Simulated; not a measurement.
# Dy8In4, r2SCAN: a self-consistent calculation at fixed positions

Program: an electronic-structure code (development build), plane waves with its own PAW datasets. The cell is a known structure type with other elements put in, at an estimated volume. It was generated, and needn't be a real material.

## Input

Lengths are in Å, energies in eV and positions fractional. Keys for the starting density, mixing and convergence are left out.

```yaml
crystal:
  lattice:
    - [7.38441, 0.0, 0.0]
    - [0.0, 5.45208, 0.0]
    - [0.0, 0.0, 10.140242]
  atoms:
    - { symbol: Dy, position: [0.03433, 0.25, 0.70169] }
    - { symbol: Dy, position: [0.46567, 0.75, 0.20169] }
    - { symbol: Dy, position: [0.53433, 0.25, 0.79831] }
    - { symbol: Dy, position: [0.96567, 0.75, 0.29831] }
    - { symbol: In, position: [0.22444, 0.25, 0.38657] }
    - { symbol: In, position: [0.27556, 0.75, 0.88657] }
    - { symbol: In, position: [0.72444, 0.25, 0.11343] }
    - { symbol: In, position: [0.77556, 0.75, 0.61343] }
    - { symbol: Dy, position: [0.1739, 0.25, 0.06482] }
    - { symbol: Dy, position: [0.3261, 0.75, 0.56482] }
    - { symbol: Dy, position: [0.6739, 0.25, 0.43518] }
    - { symbol: Dy, position: [0.8261, 0.75, 0.93518] }
kpoints:
  mp_grid: { grid: [3, 4, 2], shift: [0.0, 0.0, 0.5] }
magnetization:
  spin_polarized: false
scf:
  occupations: { method: fermi_dirac, width: 0.1322 }
  lower_state_search: standard
hamiltonian:
  pseudopotentials: { kind: paw }
  xc: r2scan
basis:
  ecutwfc: 500
```

## Result

- Free energy: -107361.3086 eV per cell, -8946.7757 eV per atom (its zero depends on the PAW datasets)
- Energy extrapolated to zero smearing: -107359.4107 eV per cell
- Valence electrons: 212
- k-points at the start of the run: 12 (the crystal's symmetry wasn't imposed)
- Spin: not polarised

Electrons near each atom are the smooth valence density's integral over a sphere (radii in Å: Dy 1.40, In 1.40). The spheres may overlap, only waves up to 11 Å⁻¹ are summed, and the values aren't ionic charges.

| Atom | Electrons |
|---|---|
| Dy 1 | 17.73 |
| Dy 2 | 17.73 |
| Dy 3 | 17.73 |
| Dy 4 | 17.73 |
| In 5 | 11.48 |
| In 6 | 11.48 |
| In 7 | 11.48 |
| In 8 | 11.48 |
| Dy 9 | 17.74 |
| Dy 10 | 17.74 |
| Dy 11 | 17.74 |
| Dy 12 | 17.74 |

Long-wave Fourier components of the smooth valence density, as the integral over the cell of the density times exp(-iG·r), in electrons:

| h k l | d, Å | Re | Im |
|---|---|---|---|
| 1 0 1 | 5.969 | 3.61 | 0.00 |
| 1 0 -1 | 5.969 | 3.61 | 0.00 |
| 0 0 2 | 5.070 | -2.72 | 0.00 |
| 0 1 1 | 4.802 | 8.95 | 0.00 |
| 0 1 -1 | 4.802 | -8.95 | 0.00 |
| 1 0 2 | 4.180 | -8.89 | 0.00 |
| 1 0 -2 | 4.180 | 8.89 | 0.00 |
| 1 1 1 | 4.026 | -16.6 | 0.00 |
| 1 1 -1 | 4.026 | -16.6 | 0.00 |
| 1 -1 1 | 4.026 | 16.6 | 0.00 |
| 1 -1 -1 | 4.026 | 16.6 | 0.00 |
| 2 0 0 | 3.692 | -15.1 | 0.00 |
| 2 0 1 | 3.469 | -2.93 | 0.00 |
| 2 0 -1 | 3.469 | 2.93 | 0.00 |

This state isn't known to be the ground state. Spin polarisation was switched off, and a magnetic state may lie much lower.
